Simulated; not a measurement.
# Mg3La3Ga3, a composed functional: a self-consistent calculation at fixed positions

Program: an electronic-structure code (development build), plane waves with its own PAW datasets. The cell is a known structure type with other elements put in, then strained and with its atoms displaced. It was generated, and needn't be a real material.

## Input

Lengths are in Å, energies in eV and positions fractional. Keys for the starting density, mixing and convergence are left out.

```yaml
crystal:
  lattice:
    - [3.920355, 6.283903, 0.094107]
    - [-3.984388, 6.320872, -0.0979]
    - [0.117022, -0.001335, 4.553048]
  atoms:
    - { symbol: Mg, position: [0.256688, 0.756674, 0.475618] }
    - { symbol: Mg, position: [0.754723, 0.988317, 0.516132] }
    - { symbol: Mg, position: [0.025396, 0.232836, 0.48293] }
    - { symbol: La, position: [0.564886, 0.43796, 0.997977] }
    - { symbol: La, position: [0.398544, 0.019298, 0.040733] }
    - { symbol: La, position: [0.014539, 0.55892, 0.008626] }
    - { symbol: Ga, position: [0.680571, 0.676749, 0.514201] }
    - { symbol: Ga, position: [0.342721, 0.298763, 0.490037] }
    - { symbol: Ga, position: [0.983836, 0.019443, 0.025842] }
kpoints:
  mp_grid: { grid: [2, 2, 2], shift: [0, 0, 0] }
magnetization:
  spin_polarized: false
scf:
  occupations: { method: fermi_dirac }
hamiltonian:
  pseudopotentials: { kind: paw }
  xc: { exchange: pbe, correlation: pbe, exx: { coeff: 0.234 } }
basis:
  ecutwfc: 420
```

## Result

The hybrid ran on the mesh above. Its free energy and density were then corrected to a 3×3×4 mesh, by adding the change that a PBE run showed between the two meshes.

- Free energy: -35886.2970 eV per cell, -3987.3663 eV per atom (its zero depends on the PAW datasets)
- Valence electrons: 102
- k-points at the start of the run: 8
- Spin: not polarised

Electrons near each atom are the smooth valence density's integral over a sphere (radii in Å: Mg 1.40, La 1.40, Ga 1.40). The spheres may overlap, only waves up to 11 Å⁻¹ are summed, and the values aren't ionic charges.

| Atom | Electrons |
|---|---|
| Mg 1 | 8.91 |
| Mg 2 | 8.95 |
| Mg 3 | 9.07 |
| La 4 | 8.17 |
| La 5 | 8.24 |
| La 6 | 8.17 |
| Ga 7 | 12.03 |
| Ga 8 | 12.17 |
| Ga 9 | 11.98 |

Long-wave Fourier components of the smooth valence density, as its integral over the cell times exp(-iG·r), in electrons:

| h k l | d, Å | Re | Im |
|---|---|---|---|
| 0 1 0 | 6.721 | 5.87 | -2.66 |
| 1 0 0 | 6.663 | 2.79 | -1.90 |
| 1 1 0 | 6.302 | -1.48 | -1.63 |
| 0 0 1 | 4.549 | -15.9 | -4.84 |
| 1 -1 0 | 3.949 | 20.0 | 4.99 |
| 0 1 -1 | 3.844 | 5.23 | 0.49 |
| 1 0 1 | 3.833 | 4.32 | -1.69 |
| 1 2 0 | 3.724 | 15.5 | 7.04 |
| 0 1 1 | 3.695 | 2.46 | -4.24 |
| 2 1 0 | 3.694 | 12.5 | -5.99 |
| 1 1 -1 | 3.689 | 12.9 | 1.62 |
| 1 1 1 | 3.688 | 10.7 | -1.26 |
| 1 0 -1 | 3.685 | 12.6 | 1.67 |
| 0 2 0 | 3.361 | -0.39 | -5.37 |

This state isn't known to be the ground state.
